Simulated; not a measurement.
# ErFe5, r2SCAN: a self-consistent calculation at fixed positions

Program: an electronic-structure code (development build), plane waves with its own PAW datasets. The cell is a known structure type with other elements put in, then strained and with its atoms displaced. It was generated, and needn't be a real material.

## Input

Lengths are in Å, energies in eV and positions fractional. Keys for the starting density, mixing and convergence are left out.

```yaml
crystal:
  lattice:
    - [4.755444, -0.02765, 0.037559]
    - [-2.401668, 4.04883, -0.038406]
    - [0.031425, -0.018962, 3.95932]
  atoms:
    - { symbol: Er, position: [0.999793, 0.032839, 0.991026] }
    - { symbol: Fe, position: [0.356506, 0.673485, 0.02124] }
    - { symbol: Fe, position: [0.688485, 0.366302, 0.968445] }
    - { symbol: Fe, position: [0.510538, 0.022044, 0.471596] }
    - { symbol: Fe, position: [0.508566, 0.486603, 0.512027] }
    - { symbol: Fe, position: [0.965567, 0.489626, 0.485251] }
kpoints:
  mp_grid: { grid: [5, 5, 5], shift: [0.5, 0.0, 0.0] }
magnetization:
  spin_polarized: false
scf:
  occupations: { method: fermi_dirac }
  lower_state_search: standard
hamiltonian:
  pseudopotentials: { kind: paw }
  xc: r2scan
basis:
  ecutwfc: 500
```

## Result

- Free energy: -34521.1976 eV per cell, -5753.5329 eV per atom (its zero depends on the PAW datasets)
- Energy extrapolated to zero smearing: -34520.8981 eV per cell
- Valence electrons: 102
- k-points at the start of the run: 63
- Spin: not polarised

Electrons near each atom are the smooth valence density's integral over a sphere (radii in Å: Er 1.40, Fe 1.40). The spheres may overlap, only waves up to 11 Å⁻¹ are summed, and the values aren't ionic charges.

| Atom | Electrons |
|---|---|
| Er 1 | 20.28 |
| Fe 2 | 16.16 |
| Fe 3 | 16.45 |
| Fe 4 | 16.43 |
| Fe 5 | 16.48 |
| Fe 6 | 16.51 |

Long-wave Fourier components of the smooth valence density, as its integral over the cell times exp(-iG·r), in electrons:

| h k l | d, Å | Re | Im |
|---|---|---|---|
| 1 -1 0 | 4.117 | -7.54 | -1.04 |
| 1 0 0 | 4.076 | -9.48 | 6.34 |
| 0 1 0 | 4.035 | -11.4 | -5.45 |
| 0 0 1 | 3.959 | 3.80 | -0.76 |
| 1 -1 1 | 2.881 | 18.4 | 11.5 |
| 1 0 1 | 2.852 | 11.3 | -1.25 |
| 0 1 -1 | 2.839 | 9.69 | 3.75 |
| 1 -1 -1 | 2.828 | 12.2 | 2.91 |
| 1 0 -1 | 2.828 | 17.0 | -3.25 |
| 0 1 1 | 2.812 | 15.3 | 0.20 |
| 2 -1 0 | 2.377 | 22.1 | -2.15 |
| 1 -2 0 | 2.353 | 20.7 | 7.83 |
| 1 1 0 | 2.329 | 21.0 | -7.91 |
| 2 -2 0 | 2.059 | 23.5 | 6.01 |

This state isn't known to be the ground state.
